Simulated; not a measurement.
# Al8Li18, a composed functional: a self-consistent calculation at fixed positions

Program: an electronic-structure code (development build), plane waves with its own PAW datasets. The cell is a slab in vacuum. It was generated, and needn't be a real material.

## Input

Lengths are in Å, energies in eV and positions fractional. Keys for the starting density, mixing and convergence are left out.

```yaml
crystal:
  lattice:
    - [5.398684, 0.0, 0.0]
    - [2.472642, 9.544561, 0.0]
    - [0.0, 0.0, 25.24779676]
  atoms:
    - { symbol: Al, position: [0.217919, 0.634289, 0.41377625] }
    - { symbol: Al, position: [0.22774, 0.521908, 0.58536868] }
    - { symbol: Al, position: [0.79313, 0.196278, 0.46582781] }
    - { symbol: Al, position: [0.813735, 0.082011, 0.63552427] }
    - { symbol: Al, position: [0.945389, 0.756506, 0.33666304] }
    - { symbol: Al, position: [0.939824, 0.644164, 0.50473991] }
    - { symbol: Al, position: [0.064721, 0.198322, 0.37517673] }
    - { symbol: Al, position: [0.090002, 0.076528, 0.54806358] }
    - { symbol: Li, position: [0.996474, 0.915666, 0.43974101] }
    - { symbol: Li, position: [0.021942, 0.798604, 0.61105865] }
    - { symbol: Li, position: [0.638969, 0.76295, 0.42659447] }
    - { symbol: Li, position: [0.664359, 0.631709, 0.59388948] }
    - { symbol: Li, position: [0.369709, 0.07569, 0.4537316] }
    - { symbol: Li, position: [0.383945, 0.948193, 0.62455163] }
    - { symbol: Li, position: [0.166052, 0.358879, 0.48115219] }
    - { symbol: Li, position: [0.1799, 0.236176, 0.65134941] }
    - { symbol: Li, position: [0.853158, 0.477989, 0.40237686] }
    - { symbol: Li, position: [0.862852, 0.365102, 0.57163476] }
    - { symbol: Li, position: [0.545832, 0.496205, 0.49639783] }
    - { symbol: Li, position: [0.539211, 0.380339, 0.66333696] }
    - { symbol: Li, position: [0.483642, 0.33792, 0.38698477] }
    - { symbol: Li, position: [0.491534, 0.217731, 0.55793234] }
    - { symbol: Li, position: [0.329306, 0.901663, 0.34870649] }
    - { symbol: Li, position: [0.346021, 0.774445, 0.51981076] }
    - { symbol: Li, position: [0.684611, 0.065968, 0.36114362] }
    - { symbol: Li, position: [0.685545, 0.938458, 0.5335738] }
kpoints:
  mp_grid: { grid: [4, 2, 1], shift: [0.0, 0.0, 0.0] }
magnetization:
  spin_polarized: false
scf:
  occupations: { method: fermi_dirac }
  lower_state_search: "off"
hamiltonian:
  pseudopotentials: { kind: paw }
  xc: { exchange: { rpbe: 0.79, slater: 0.21 }, correlation: pbe }
efield:
  axis: 3
  dipole_correction: true
  amplitude: -0.103
basis:
  ecutwfc: 420
```

## Result

- Free energy: -7926.5163 eV per cell, -304.8660 eV per atom (its zero depends on the PAW datasets)
- Energy extrapolated to zero smearing: -7926.3318 eV per cell
- Valence electrons: 78
- k-points at the start of the run: 6
- Spin: not polarised

Electrons near each atom are the smooth valence density's integral over a sphere (radii in Å: Al 1.40, Li 1.40). The spheres may overlap, only waves up to 11 Å⁻¹ are summed, and the values aren't ionic charges.

| Atom | Electrons |
|---|---|
| Al 1 | 1.94 |
| Al 2 | 1.89 |
| Al 3 | 1.93 |
| Al 4 | 1.84 |
| Al 5 | 1.77 |
| Al 6 | 1.95 |
| Al 7 | 1.83 |
| Al 8 | 1.94 |
| Li 9 | 2.65 |
| Li 10 | 2.57 |
| Li 11 | 2.69 |
| Li 12 | 2.62 |
| Li 13 | 2.70 |
| Li 14 | 2.58 |
| Li 15 | 2.64 |
| Li 16 | 2.49 |
| Li 17 | 2.58 |
| Li 18 | 2.65 |
| Li 19 | 2.70 |
| Li 20 | 2.45 |
| Li 21 | 2.57 |
| Li 22 | 2.70 |
| Li 23 | 2.49 |
| Li 24 | 2.63 |
| Li 25 | 2.55 |
| Li 26 | 2.64 |

Long-wave Fourier components of the smooth valence density, as its integral over the cell times exp(-iG·r), in electrons:

| h k l | d, Å | Re | Im |
|---|---|---|---|
| 0 0 1 | 25.248 | -63.1 | -0.09 |
| 0 0 2 | 12.624 | 29.2 | -0.11 |
| 0 1 0 | 9.545 | 3.21 | -2.13 |
| 0 1 1 | 8.928 | 1.90 | -0.52 |
| 0 1 -1 | 8.928 | -5.05 | 2.92 |
| 0 0 3 | 8.416 | 1.29 | 0.37 |
| 0 1 2 | 7.613 | -4.57 | 2.43 |
| 0 1 -2 | 7.613 | 1.01 | -0.77 |
| 0 1 3 | 6.312 | 2.62 | -2.01 |
| 0 1 -3 | 6.312 | 4.94 | -2.40 |
| 0 0 4 | 6.312 | -13.7 | -0.30 |
| 0 1 4 | 5.265 | 0.92 | -0.15 |
| 0 1 -4 | 5.265 | -6.47 | 3.19 |
| 1 0 0 | 5.226 | -1.61 | 0.48 |

This state isn't known to be the ground state.
